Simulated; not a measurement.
# NNd, r2SCAN with spin-orbit coupling: a self-consistent calculation at fixed positions

Program: an electronic-structure code (development build), plane waves with its own PAW datasets. The cell is strained, with displaced atoms. It was generated, and needn't be a real material.

## Input

Lengths are in Å, energies in eV and positions fractional. Keys for the starting density, mixing and convergence are left out.

```yaml
crystal:
  lattice:
    - [-0.014117, 2.63199, 2.593694]
    - [2.615641, -0.040169, 2.619746]
    - [2.588963, 2.631364, -0.013491]
  atoms:
    - { symbol: "N", position: [0.986432, 0.010007, 0.001755] }
    - { symbol: Nd, position: [0.517551, 0.506541, 0.484401], spin: 3, spin_axis: [-0.00382, 0.71226, 0.7019] }
kpoints:
  mp_grid: { grid: [6, 6, 6], shift: [0.5, 0.5, 0.5] }
magnetization:
  noncollinear: true
  spin_orbit: true
scf:
  occupations: { method: fermi_dirac }
hamiltonian:
  pseudopotentials: { kind: paw_fr }
  xc: r2scan
basis:
  ecutwfc: 500
```

## Result

- Free energy: -7717.3154 eV per cell, -3858.6577 eV per atom (its zero depends on the PAW datasets)
- Energy extrapolated to zero smearing: -7717.3146 eV per cell
- Valence electrons: 19
- k-points at the start of the run: 216
- Spin: spinor wavefunctions
- Total spin moment of the cell: about (0.0, 2.1, 2.1) μB

Electrons near each atom are the smooth valence density's integral over a sphere (radii in Å: N 1.02, Nd 1.40). The spheres may overlap, only waves up to 11 Å⁻¹ are summed, and the values aren't ionic charges. The spin moments are the program's own, under a smooth weight round each atom that overlaps its neighbours', so an atom can show some of a neighbour's spin and they needn't add up to the total.

| Atom | Electrons | Spin moment (x, y, z), μB |
|---|---|---|
| N 1 | 4.74 | 0.00, -0.06, -0.06 |
| Nd 2 | 11.47 | -0.01, 2.03, 2.00 |

Long-wave Fourier components of the smooth valence density, as its integral over the cell times exp(-iG·r), in electrons:

| h k l | d, Å | Re | Im |
|---|---|---|---|
| 0 1 0 | 3.066 | -3.12 | 0.05 |
| 1 0 0 | 3.026 | -3.03 | 1.04 |
| 0 0 1 | 3.025 | -3.03 | -0.69 |
| 1 1 1 | 3.005 | -3.02 | 0.39 |
| 1 0 1 | 2.651 | 8.70 | 0.17 |
| 1 1 0 | 2.613 | 8.46 | -0.73 |
| 0 1 1 | 2.609 | 8.49 | 0.07 |
| 0 1 -1 | 1.875 | 4.33 | -0.45 |
| 1 -1 0 | 1.874 | 4.33 | 0.08 |
| 1 2 1 | 1.851 | 4.18 | -0.32 |
| 2 1 1 | 1.847 | 4.14 | -0.24 |
| 1 1 2 | 1.845 | 4.16 | 0.11 |
| 1 0 -1 | 1.842 | 4.08 | -0.35 |
| 1 -1 1 | 1.609 | -0.36 | 0.12 |

This state isn't known to be the ground state. An open f shell has many self-consistent states, and a run often ends in a higher one.
